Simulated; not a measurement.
# Ta6H2, PBE: a self-consistent calculation at fixed positions

Program: an electronic-structure code (development build), plane waves with its own PAW datasets. The cell is a known structure type with other elements put in, at an estimated volume. It was generated, and needn't be a real material.

## Input

Lengths are in Å, energies in eV and positions fractional. Keys for the starting density, mixing and convergence are left out.

```yaml
crystal:
  lattice:
    - [4.872958, 0.0, 0.0]
    - [0.0, 4.872958, 0.0]
    - [0.0, 0.0, 4.872958]
  atoms:
    - { symbol: Ta, position: [0.25, 0.0, 0.5] }
    - { symbol: Ta, position: [0.5, 0.75, 0.0] }
    - { symbol: Ta, position: [0.75, 0.0, 0.5] }
    - { symbol: Ta, position: [0.5, 0.25, 0.0] }
    - { symbol: Ta, position: [0.0, 0.5, 0.75] }
    - { symbol: Ta, position: [0.0, 0.5, 0.25] }
    - { symbol: H, position: [0.0, 0.0, 0.0] }
    - { symbol: H, position: [0.5, 0.5, 0.5] }
kpoints:
  mp_grid: { grid: [4, 4, 4], shift: [0.0, 0.0, 0.0] }
magnetization:
  spin_polarized: false
scf:
  occupations: { method: gaussian, width: 0.1287 }
  lower_state_search: "off"
hamiltonian:
  pseudopotentials: { kind: paw }
  xc: pbe
basis:
  ecutwfc: 420
```

## Result

- Free energy: -59617.4203 eV per cell, -7452.1775 eV per atom (its zero depends on the PAW datasets)
- Energy extrapolated to zero smearing: -59617.3961 eV per cell
- Valence electrons: 80
- k-points at the start of the run: 10
- Spin: not polarised

Electrons near each atom are the smooth valence density's integral over a sphere (radii in Å: Ta 1.40, H 0.66). The spheres may overlap, only waves up to 11 Å⁻¹ are summed, and the values aren't ionic charges.

| Atom | Electrons |
|---|---|
| Ta 1 | 11.68 |
| Ta 2 | 11.68 |
| Ta 3 | 11.68 |
| Ta 4 | 11.68 |
| Ta 5 | 11.68 |
| Ta 6 | 11.68 |
| H 7 | 0.48 |
| H 8 | 0.48 |

Long-wave Fourier components of the smooth valence density, as its integral over the cell times exp(-iG·r), in electrons:

| h k l | d, Å | Re | Im |
|---|---|---|---|
| 0 1 1 | 3.446 | -14.0 | 0.00 |
| 0 1 -1 | 3.446 | -14.0 | 0.00 |
| 1 0 1 | 3.446 | -14.0 | 0.00 |
| 1 0 -1 | 3.446 | -14.0 | 0.00 |
| 1 1 0 | 3.446 | -14.0 | 0.00 |
| 1 -1 0 | 3.446 | -14.0 | 0.00 |
| 0 0 2 | 2.437 | 11.0 | 0.00 |
| 0 2 0 | 2.437 | 11.0 | 0.00 |
| 2 0 0 | 2.437 | 11.0 | 0.00 |
| 0 1 2 | 2.179 | 16.2 | 0.00 |
| 0 1 -2 | 2.179 | 16.2 | 0.00 |
| 0 2 1 | 2.179 | -16.2 | 0.00 |
| 0 2 -1 | 2.179 | -16.2 | 0.00 |
| 1 0 2 | 2.179 | -16.2 | 0.00 |

This state isn't known to be the ground state.
